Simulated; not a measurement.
# MgPbLi2Sr2Ga2H2Si2, PBE: a self-consistent calculation at fixed positions

Program: an electronic-structure code (development build), plane waves with its own PAW datasets. The cell is a stack of two films. It was generated, and needn't be a real material.

## Input

Lengths are in Å, energies in eV and positions fractional. Keys for the starting density, mixing and convergence are left out.

```yaml
crystal:
  lattice:
    - [4.434055, 0.0254, 0.037024]
    - [2.19503, -3.818508, -0.045399]
    - [0.110006, 0.219267, 13.073629]
  atoms:
    - { symbol: Mg, position: [0.976755, 0.572179, 0.291059] }
    - { symbol: Pb, position: [0.286753, 0.912569, 0.12161] }
    - { symbol: Li, position: [0.961996, 0.588635, 0.051515] }
    - { symbol: Li, position: [0.613348, 0.256357, 0.211515] }
    - { symbol: Sr, position: [0.177434, 0.311242, 0.596286] }
    - { symbol: Sr, position: [0.212646, 0.333039, 0.915672] }
    - { symbol: Ga, position: [0.854659, 0.996912, 0.441325] }
    - { symbol: Ga, position: [0.865912, 0.956029, 0.775178] }
    - { symbol: H, position: [0.868414, 0.962335, 0.556727] }
    - { symbol: H, position: [0.896757, 0.963033, 0.882301] }
    - { symbol: Si, position: [0.549307, 0.620101, 0.411255] }
    - { symbol: Si, position: [0.543277, 0.63421, 0.742841] }
kpoints:
  mp_grid: { grid: [5, 5, 2], shift: [0.0, 0.0, 0.0] }
magnetization:
  spin_polarized: false
scf:
  occupations: { method: fermi_dirac, width: 0.1323 }
  lower_state_search: "off"
hamiltonian:
  pseudopotentials: { kind: paw }
  xc: pbe
basis:
  ecutwfc: 420
```

## Result

- Free energy: -30196.9837 eV per cell, -2516.4153 eV per atom (its zero depends on the PAW datasets)
- Energy extrapolated to zero smearing: -30196.8871 eV per cell
- Valence electrons: 86
- k-points at the start of the run: 26
- Spin: not polarised

Electrons near each atom are the smooth valence density's integral over a sphere (radii in Å: Mg 1.40, Pb 1.40, Li 1.40, Sr 1.40, Ga 1.40, H 0.66, Si 1.40). The spheres may overlap, only waves up to 11 Å⁻¹ are summed, and the values aren't ionic charges.

| Atom | Electrons |
|---|---|
| Mg 1 | 9.07 |
| Pb 2 | 12.19 |
| Li 3 | 3.29 |
| Li 4 | 2.81 |
| Sr 5 | 8.08 |
| Sr 6 | 8.16 |
| Ga 7 | 12.40 |
| Ga 8 | 12.46 |
| H 9 | 0.72 |
| H 10 | 0.79 |
| Si 11 | 3.31 |
| Si 12 | 3.26 |

Long-wave Fourier components of the smooth valence density, as its integral over the cell times exp(-iG·r), in electrons:

| h k l | d, Å | Re | Im |
|---|---|---|---|
| 0 0 1 | 13.067 | -2.33 | -1.57 |
| 0 0 2 | 6.533 | -4.19 | 3.48 |
| 0 0 3 | 4.356 | -9.83 | -11.2 |
| 1 0 0 | 3.855 | 20.6 | 0.76 |
| 0 1 0 | 3.829 | 12.8 | 2.88 |
| 1 1 0 | 3.819 | -3.33 | 12.2 |
| 1 0 1 | 3.729 | -9.16 | -12.3 |
| 0 1 -1 | 3.708 | -8.69 | -3.21 |
| 1 1 -1 | 3.668 | 5.26 | -10.4 |
| 1 0 -1 | 3.667 | -2.98 | -14.6 |
| 1 1 1 | 3.663 | -11.8 | -7.61 |
| 0 1 1 | 3.642 | 4.97 | 7.82 |
| 1 0 2 | 3.366 | -18.4 | 1.94 |
| 0 1 -2 | 3.353 | 2.37 | -5.83 |

This state isn't known to be the ground state.
